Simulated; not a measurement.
# AlTiCu2, a composed functional: a self-consistent calculation at fixed positions

Program: an electronic-structure code (development build), plane waves with its own PAW datasets. The cell is strained, with displaced atoms. It was generated, and needn't be a real material.

## Input

Lengths are in Å, energies in eV and positions fractional. Keys for the starting density, mixing and convergence are left out.

```yaml
crystal:
  lattice:
    - [0.027769, 2.96608, 2.973092]
    - [3.013829, 0.001797, 2.999065]
    - [3.011989, 2.990212, 0.003637]
  atoms:
    - { symbol: Al, position: [0.070827, 0.956165, 0.984919] }
    - { symbol: Ti, position: [0.486829, 0.529614, 0.500246] }
    - { symbol: Cu, position: [0.233579, 0.204758, 0.288419] }
    - { symbol: Cu, position: [0.781202, 0.743827, 0.74102] }
kpoints:
  mp_grid: { grid: [3, 3, 3], shift: [0, 0, 0] }
magnetization:
  spin_polarized: false
scf:
  occupations: { method: fermi_dirac }
hamiltonian:
  pseudopotentials: { kind: paw }
  xc:
    exchange: pbe
    correlation: pbe
    exx: { coeff: 0.457, omega: 0.227 }
basis:
  ecutwfc: 420
```

## Result

The hybrid ran on the mesh above. Its free energy and density were then corrected to a 5×5×5 mesh, by adding the change that a PBE run showed between the two meshes.

- Free energy: -16284.3181 eV per cell, -4071.0795 eV per atom (its zero depends on the PAW datasets)
- Valence electrons: 53
- k-points at the start of the run: 14
- Spin: not polarised

Electrons near each atom are the smooth valence density's integral over a sphere (radii in Å: Al 1.40, Ti 1.40, Cu 1.40). The spheres may overlap, only waves up to 11 Å⁻¹ are summed, and the values aren't ionic charges.

| Atom | Electrons |
|---|---|
| Al 1 | 2.42 |
| Ti 2 | 10.96 |
| Cu 3 | 19.09 |
| Cu 4 | 19.07 |

Long-wave Fourier components of the smooth valence density, as the integral over the cell of the density times exp(-iG·r), in electrons:

| h k l | d, Å | Re | Im |
|---|---|---|---|
| 1 1 1 | 3.461 | -10.9 | 0.69 |
| 0 1 0 | 3.459 | -3.24 | 2.39 |
| 0 0 1 | 3.456 | -11.7 | 0.53 |
| 1 0 0 | 3.419 | -2.52 | -1.28 |
| 0 1 1 | 2.999 | -21.7 | -3.20 |
| 1 1 0 | 2.984 | -20.4 | -4.10 |
| 1 0 1 | 2.977 | -21.4 | 4.48 |
| 1 2 1 | 2.126 | 27.6 | 2.79 |
| 1 1 2 | 2.122 | 28.8 | -2.21 |
| 0 1 -1 | 2.116 | 27.1 | 4.84 |
| 1 0 -1 | 2.105 | 27.6 | 1.52 |
| 1 -1 0 | 2.104 | 27.9 | -3.54 |
| 2 1 1 | 2.100 | 27.7 | -0.60 |
| 1 2 2 | 1.814 | -2.15 | 1.34 |

This state isn't known to be the ground state.
